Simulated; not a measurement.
# Os2O4, a composed functional: a self-consistent calculation at fixed positions

Program: an electronic-structure code (development build), plane waves with its own PAW datasets. The cell is a known structure type with other elements put in, at an estimated volume. It was generated, and needn't be a real material.

## Input

Lengths are in Å, energies in eV and positions fractional. Keys for the starting density, mixing and convergence are left out.

```yaml
crystal:
  lattice:
    - [4.24469782, 0.0, 0.0]
    - [0.0, 4.24469782, 0.0]
    - [0.0, 0.0, 2.90007552]
  atoms:
    - { symbol: Os, position: [0.0, 0.0, 0.0] }
    - { symbol: Os, position: [0.5, 0.5, 0.5] }
    - { symbol: O, position: [0.309, 0.309, 0.0] }
    - { symbol: O, position: [0.191, 0.809, 0.5] }
    - { symbol: O, position: [0.691, 0.691, 0.0] }
    - { symbol: O, position: [0.809, 0.191, 0.5] }
kpoints:
  mp_grid: { grid: [4, 4, 6], shift: [0.5, 0.5, 0.5] }
magnetization:
  spin_polarized: false
scf:
  occupations: { method: fermi_dirac, width: 0.027 }
  lower_state_search: "off"
hamiltonian:
  pseudopotentials: { kind: paw }
  xc: { exchange: pbe, correlation: none }
basis:
  ecutwfc: 420
```

## Result

- Free energy: -24744.1633 eV per cell, -4124.0272 eV per atom (its zero depends on the PAW datasets)
- Energy extrapolated to zero smearing: -24744.1562 eV per cell
- Valence electrons: 56
- k-points at the start of the run: 9
- Spin: not polarised

Electrons near each atom are the smooth valence density's integral over a sphere (radii in Å: Os 1.40, O 0.95). The spheres may overlap, only waves up to 11 Å⁻¹ are summed, and the values aren't ionic charges.

| Atom | Electrons |
|---|---|
| Os 1 | 16.93 |
| Os 2 | 16.93 |
| O 3 | 6.12 |
| O 4 | 6.12 |
| O 5 | 6.12 |
| O 6 | 6.12 |

Long-wave Fourier components of the smooth valence density, as its integral over the cell times exp(-iG·r), in electrons:

| h k l | d, Å | Re | Im |
|---|---|---|---|
| 1 1 0 | 3.002 | 20.4 | 0.00 |
| 1 -1 0 | 3.002 | 20.4 | 0.00 |
| 0 1 1 | 2.395 | 8.47 | 0.00 |
| 0 1 -1 | 2.395 | 8.47 | 0.00 |
| 1 0 1 | 2.395 | 8.47 | 0.00 |
| 1 0 -1 | 2.395 | 8.47 | 0.00 |
| 0 2 0 | 2.122 | 1.81 | 0.00 |
| 2 0 0 | 2.122 | 1.81 | 0.00 |
| 1 1 1 | 2.086 | -11.1 | 0.00 |
| 1 1 -1 | 2.086 | -11.1 | 0.00 |
| 1 -1 1 | 2.086 | 11.1 | 0.00 |
| 1 -1 -1 | 2.086 | 11.1 | 0.00 |
| 1 2 0 | 1.898 | 7.34 | 0.00 |
| 1 -2 0 | 1.898 | -7.34 | 0.00 |

This state isn't known to be the ground state.
